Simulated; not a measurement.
# Bi4O10Ge2, a composed functional: a self-consistent calculation at fixed positions

Program: an electronic-structure code (development build), plane waves with its own PAW datasets. The cell matches entry 1526265 of the Crystallography Open Database, at 1.023 times its volume per atom.

## Input

Lengths are in Å, energies in eV and positions fractional. Keys for the starting density, mixing and convergence are left out.

```yaml
crystal:
  lattice:
    - [0.0, 5.534956, 0.0]
    - [7.893332, -2.767478, 0.0]
    - [0.0, 0.0, -5.417062]
  atoms:
    - { symbol: Bi, position: [0.38585, 0.33554, 0.75] }
    - { symbol: Bi, position: [0.61415, 0.66446, 0.25] }
    - { symbol: Bi, position: [0.05031, 0.66446, 0.75] }
    - { symbol: Bi, position: [0.94969, 0.33554, 0.25] }
    - { symbol: O, position: [0.579, 0.0, 0.471] }
    - { symbol: O, position: [0.421, 0.0, 0.971] }
    - { symbol: O, position: [0.2638, 0.1916, 0.334] }
    - { symbol: O, position: [0.7362, 0.8084, 0.834] }
    - { symbol: O, position: [0.0722, 0.8084, 0.334] }
    - { symbol: O, position: [0.9278, 0.1916, 0.834] }
    - { symbol: Ge, position: [0.6862, 0.0, 0.7874] }
    - { symbol: Ge, position: [0.3138, 0.0, 0.2874] }
    - { symbol: O, position: [0.735, 0.506, 0.525] }
    - { symbol: O, position: [0.265, 0.494, 0.025] }
    - { symbol: O, position: [0.229, 0.494, 0.525] }
    - { symbol: O, position: [0.771, 0.506, 0.025] }
kpoints:
  mp_grid: { grid: [4, 3, 4], shift: [0.5, 0.0, 0.0] }
magnetization:
  spin_polarized: false
scf:
  occupations: { method: methfessel_paxton, width: 0.0119 }
  lower_state_search: "off"
hamiltonian:
  pseudopotentials: { kind: paw }
  xc:
    exchange: { pbe: { weight: 1.0, kappa: 0.988, mu: 0.2239 } }
    correlation: { pbe: { weight: 1.0, beta: 0.0636 } }
basis:
  ecutwfc: 420
```

## Result

- Free energy: -63932.6179 eV per cell, -3995.7886 eV per atom (its zero depends on the PAW datasets)
- Energy extrapolated to zero smearing: -63932.6179 eV per cell
- Valence electrons: 148
- k-points at the start of the run: 18
- Spin: not polarised

Electrons near each atom are the smooth valence density's integral over a sphere (radii in Å: Bi 1.40, O 0.95, Ge 1.40). The spheres may overlap, only waves up to 11 Å⁻¹ are summed, and the values aren't ionic charges.

| Atom | Electrons |
|---|---|
| Bi 1 | 12.66 |
| Bi 2 | 12.66 |
| Bi 3 | 12.66 |
| Bi 4 | 12.66 |
| O 5 | 5.80 |
| O 6 | 5.80 |
| O 7 | 5.72 |
| O 8 | 5.72 |
| O 9 | 5.72 |
| O 10 | 5.72 |
| Ge 11 | 14.89 |
| Ge 12 | 14.89 |
| O 13 | 5.69 |
| O 14 | 5.69 |
| O 15 | 5.69 |
| O 16 | 5.69 |

Long-wave Fourier components of the smooth valence density, as its integral over the cell times exp(-iG·r), in electrons:

| h k l | d, Å | Re | Im |
|---|---|---|---|
| 0 1 0 | 7.893 | -4.62 | 0.00 |
| 1 0 0 | 5.223 | -4.96 | 0.00 |
| 1 -1 0 | 5.223 | -4.96 | 0.00 |
| 0 2 0 | 3.947 | 18.0 | 0.00 |
| 1 1 0 | 3.814 | -28.2 | 0.00 |
| 1 -2 0 | 3.814 | -28.2 | 0.00 |
| 1 0 1 | 3.760 | -12.1 | 7.03 |
| 1 0 -1 | 3.760 | 12.1 | 7.03 |
| 1 -1 1 | 3.760 | -12.1 | 7.03 |
| 1 -1 -1 | 3.760 | 12.1 | 7.03 |
| 1 1 1 | 3.118 | -45.2 | -1.88 |
| 1 1 -1 | 3.118 | 45.2 | -1.88 |
| 1 -2 1 | 3.118 | -45.2 | -1.88 |
| 1 -2 -1 | 3.118 | 45.2 | -1.88 |

This state isn't known to be the ground state.
